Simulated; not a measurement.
# Co2La2Ge2, PBE: a self-consistent calculation at fixed positions

Program: an electronic-structure code (development build), plane waves with its own PAW datasets. The cell is a slab in vacuum. It was generated, and needn't be a real material.

## Input

Lengths are in Å, energies in eV and positions fractional. Keys for the starting density, mixing and convergence are left out.

```yaml
crystal:
  lattice:
    - [6.701145, 0.0, 0.0]
    - [-0.081205, -4.079069, 0.0]
    - [0.0, 0.0, 13.999548]
  atoms:
    - { symbol: Co, position: [0.995269, 0.977992, 0.070883] }
    - { symbol: Co, position: [0.005521, 0.524943, 0.223399] }
    - { symbol: La, position: [0.661949, 0.035144, 0.217457] }
    - { symbol: La, position: [0.329353, 0.561928, 0.066029] }
    - { symbol: Ge, position: [0.175335, 0.00114, 0.217915] }
    - { symbol: Ge, position: [0.842752, 0.474049, 0.078849] }
kpoints:
  mp_grid: { grid: [3, 5, 1], shift: [0.5, 0.5, 0.0] }
magnetization:
  spin_polarized: false
scf:
  occupations: { method: fermi_dirac }
  lower_state_search: "off"
hamiltonian:
  pseudopotentials: { kind: paw }
  xc: pbe
basis:
  ecutwfc: 420
```

## Result

- Free energy: -31341.5862 eV per cell, -5223.5977 eV per atom (its zero depends on the PAW datasets)
- Energy extrapolated to zero smearing: -31341.4746 eV per cell
- Valence electrons: 84
- k-points at the start of the run: 8
- Spin: not polarised

Electrons near each atom are the smooth valence density's integral over a sphere (radii in Å: Co 1.39, La 1.40, Ge 1.40). The spheres may overlap, only waves up to 11 Å⁻¹ are summed, and the values aren't ionic charges.

| Atom | Electrons |
|---|---|
| Co 1 | 16.79 |
| Co 2 | 16.76 |
| La 3 | 8.26 |
| La 4 | 8.25 |
| Ge 5 | 13.15 |
| Ge 6 | 13.24 |

Long-wave Fourier components of the smooth valence density, as the integral over the cell of the density times exp(-iG·r), in electrons:

| h k l | d, Å | Re | Im |
|---|---|---|---|
| 0 0 1 | 13.999 | 44.4 | -58.1 |
| 0 0 2 | 7.000 | -12.0 | -43.8 |
| 1 0 0 | 6.700 | 36.3 | -1.04 |
| 1 0 1 | 6.043 | 17.0 | -23.0 |
| 1 0 -1 | 6.043 | 22.1 | 27.6 |
| 1 0 2 | 4.840 | -2.74 | -13.6 |
| 1 0 -2 | 4.840 | -7.03 | 26.3 |
| 0 0 3 | 4.667 | -11.5 | -4.53 |
| 0 1 0 | 4.079 | 0.51 | 3.28 |
| 0 1 1 | 3.916 | 1.07 | 1.06 |
| 0 1 -1 | 3.916 | -2.47 | 3.44 |
| 1 0 3 | 3.829 | 4.39 | -0.85 |
| 1 0 -3 | 3.829 | -13.9 | 5.28 |
| 0 1 2 | 3.524 | -0.23 | 0.58 |

This state isn't known to be the ground state. Spin polarisation was switched off, and a magnetic state may lie much lower.
